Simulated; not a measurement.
# Au2Sb2Cr, a composed functional: a self-consistent calculation at fixed positions

Program: an electronic-structure code (development build), plane waves with its own PAW datasets. The cell is a known structure type with other elements put in, at an estimated volume. It was generated, and needn't be a real material.

## Input

Lengths are in Å, energies in eV and positions fractional. Keys for the starting density, mixing and convergence are left out.

```yaml
crystal:
  lattice:
    - [0.0, 4.369813, 0.0]
    - [4.369813, 0.0, 0.0]
    - [2.184906, 2.184906, -5.191705]
  atoms:
    - { symbol: Au, position: [0.75, 0.25, 0.5] }
    - { symbol: Au, position: [0.25, 0.75, 0.5] }
    - { symbol: Sb, position: [0.39, 0.39, 0.22] }
    - { symbol: Sb, position: [0.61, 0.61, 0.78] }
    - { symbol: Cr, position: [0.0, 0.0, 0.0] }
kpoints:
  mp_grid: { grid: [3, 3, 2], shift: [0, 0, 0] }
magnetization:
  spin_polarized: false
scf:
  occupations: { method: fermi_dirac }
hamiltonian:
  pseudopotentials: { kind: paw }
  xc:
    exchange: pbe
    correlation: pbe
    exx: [{ coeff: 0.213, omega: 0.923 }, { coeff: 0.054 }]
basis:
  ecutwfc: 420
```

## Result

The hybrid ran on the mesh above. Its free energy and density were then corrected to a 5×5×4 mesh, by adding the change that a PBE run showed between the two meshes.

- Free energy: -42646.6236 eV per cell, -8529.3247 eV per atom (its zero depends on the PAW datasets)
- Valence electrons: 82
- k-points at the start of the run: 8
- Spin: not polarised

Electrons near each atom are the smooth valence density's integral over a sphere (radii in Å: Au 1.40, Sb 1.40, Cr 1.40). The spheres may overlap, only waves up to 11 Å⁻¹ are summed, and the values aren't ionic charges.

| Atom | Electrons |
|---|---|
| Au 1 | 18.11 |
| Au 2 | 18.11 |
| Sb 3 | 13.63 |
| Sb 4 | 13.63 |
| Cr 5 | 12.74 |

Long-wave Fourier components of the smooth valence density, as its integral over the cell times exp(-iG·r), in electrons:

| h k l | d, Å | Re | Im |
|---|---|---|---|
| 0 0 1 | 5.192 | -15.4 | 0.00 |
| 0 1 1 | 4.028 | -5.79 | 0.00 |
| 1 0 1 | 4.028 | -5.79 | 0.00 |
| 0 1 0 | 4.028 | -5.78 | 0.00 |
| 1 0 0 | 4.028 | -5.78 | 0.00 |
| 1 1 1 | 3.090 | 3.59 | 0.00 |
| 1 -1 0 | 3.090 | 3.60 | 0.00 |
| 0 1 2 | 2.713 | 16.5 | 0.00 |
| 1 0 2 | 2.713 | 16.5 | 0.00 |
| 0 1 -1 | 2.713 | 16.5 | 0.00 |
| 1 0 -1 | 2.713 | 16.5 | 0.00 |
| 1 1 0 | 2.655 | 32.3 | 0.00 |
| 1 1 2 | 2.655 | 32.4 | 0.00 |
| 1 -1 1 | 2.655 | 32.4 | 0.00 |

This state isn't known to be the ground state.
